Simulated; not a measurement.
# Pb4Nd4Cd4Se12, PBEsol: a self-consistent calculation at fixed positions

Program: an electronic-structure code (development build), plane waves with its own PAW datasets. The cell is a slab in vacuum. It was generated, and needn't be a real material.

## Input

Lengths are in Å, energies in eV and positions fractional. Keys for the starting density, mixing and convergence are left out.

```yaml
crystal:
  lattice:
    - [4.232433, 0.0, 0.0]
    - [0.045917, -11.273468, 0.0]
    - [0.0, 0.0, 30.68806402]
  atoms:
    - { symbol: Pb, position: [0.174603, 0.238764, 0.46270745] }
    - { symbol: Pb, position: [0.702348, 0.238179, 0.72301935] }
    - { symbol: Pb, position: [0.709686, 0.742895, 0.4592111] }
    - { symbol: Pb, position: [0.193023, 0.759322, 0.71816708] }
    - { symbol: Nd, position: [0.13987, 0.527504, 0.35104762] }
    - { symbol: Nd, position: [0.75405, 0.484459, 0.59123294] }
    - { symbol: Nd, position: [0.217002, 0.976543, 0.35004915] }
    - { symbol: Nd, position: [0.634898, 0.992999, 0.59366037] }
    - { symbol: Cd, position: [0.640461, 0.30086, 0.35992555] }
    - { symbol: Cd, position: [0.167073, 0.246212, 0.61185961] }
    - { symbol: Cd, position: [0.660463, 0.739098, 0.3180587] }
    - { symbol: Cd, position: [0.269245, 0.742522, 0.57558744] }
    - { symbol: Se, position: [0.674579, 0.443137, 0.40643072] }
    - { symbol: Se, position: [0.082122, 0.43346, 0.65365514] }
    - { symbol: Se, position: [0.67507, 0.960447, 0.28964279] }
    - { symbol: Se, position: [0.160022, 0.96616, 0.53689557] }
    - { symbol: Se, position: [0.703563, 0.550648, 0.27698065] }
    - { symbol: Se, position: [0.143963, 0.570129, 0.52131365] }
    - { symbol: Se, position: [0.66945, 0.092758, 0.39914157] }
    - { symbol: Se, position: [0.117886, 0.050331, 0.65670897] }
    - { symbol: Se, position: [0.228772, 0.220362, 0.30919623] }
    - { symbol: Se, position: [0.666661, 0.262799, 0.55906892] }
    - { symbol: Se, position: [0.176823, 0.763612, 0.38700186] }
    - { symbol: Se, position: [0.641741, 0.758115, 0.63608059] }
kpoints:
  mp_grid: { grid: [4, 2, 1], shift: [0.0, 0.5, 0.0] }
magnetization:
  spin_polarized: false
scf:
  occupations: { method: fermi_dirac }
  lower_state_search: "off"
hamiltonian:
  pseudopotentials: { kind: paw }
  xc: pbesol
efield:
  axis: 3
  dipole_correction: true
basis:
  ecutwfc: 420
```

## Result

- Free energy: -173795.9600 eV per cell, -7241.4983 eV per atom (its zero depends on the PAW datasets)
- Energy extrapolated to zero smearing: -173794.5449 eV per cell
- Valence electrons: 384
- k-points at the start of the run: 4
- Spin: not polarised

Electrons near each atom are the smooth valence density's integral over a sphere (radii in Å: Pb 1.40, Nd 1.40, Cd 1.40, Se 1.40). The spheres may overlap, only waves up to 11 Å⁻¹ are summed, and the values aren't ionic charges.

| Atom | Electrons |
|---|---|
| Pb 1 | 11.73 |
| Pb 2 | 11.77 |
| Pb 3 | 11.78 |
| Pb 4 | 11.80 |
| Nd 5 | 11.53 |
| Nd 6 | 11.70 |
| Nd 7 | 11.64 |
| Nd 8 | 11.58 |
| Cd 9 | 19.15 |
| Cd 10 | 18.88 |
| Cd 11 | 18.80 |
| Cd 12 | 18.82 |
| Se 13 | 15.38 |
| Se 14 | 15.20 |
| Se 15 | 15.00 |
| Se 16 | 15.04 |
| Se 17 | 14.92 |
| Se 18 | 14.94 |
| Se 19 | 15.02 |
| Se 20 | 14.98 |
| Se 21 | 14.91 |
| Se 22 | 15.07 |
| Se 23 | 15.10 |
| Se 24 | 15.01 |

Long-wave Fourier components of the smooth valence density, as its integral over the cell times exp(-iG·r), in electrons:

| h k l | d, Å | Re | Im |
|---|---|---|---|
| 0 0 1 | 30.688 | -251 | -22.8 |
| 0 0 2 | 15.344 | -0.93 | 4.38 |
| 0 1 0 | 11.274 | -1.41 | -1.94 |
| 0 1 1 | 10.582 | 11.1 | 9.95 |
| 0 1 -1 | 10.582 | -6.42 | -3.39 |
| 0 0 3 | 10.229 | 124 | 42.8 |
| 0 1 2 | 9.085 | -6.41 | -7.79 |
| 0 1 -2 | 9.085 | -3.29 | 4.34 |
| 0 0 4 | 7.672 | -76.8 | -66.3 |
| 0 1 3 | 7.575 | -5.89 | -5.20 |
| 0 1 -3 | 7.575 | 17.6 | -12.3 |
| 0 1 4 | 6.343 | 10.9 | 15.4 |
| 0 1 -4 | 6.343 | -13.8 | 25.5 |
| 0 0 5 | 6.138 | 7.54 | 40.1 |

This state isn't known to be the ground state.
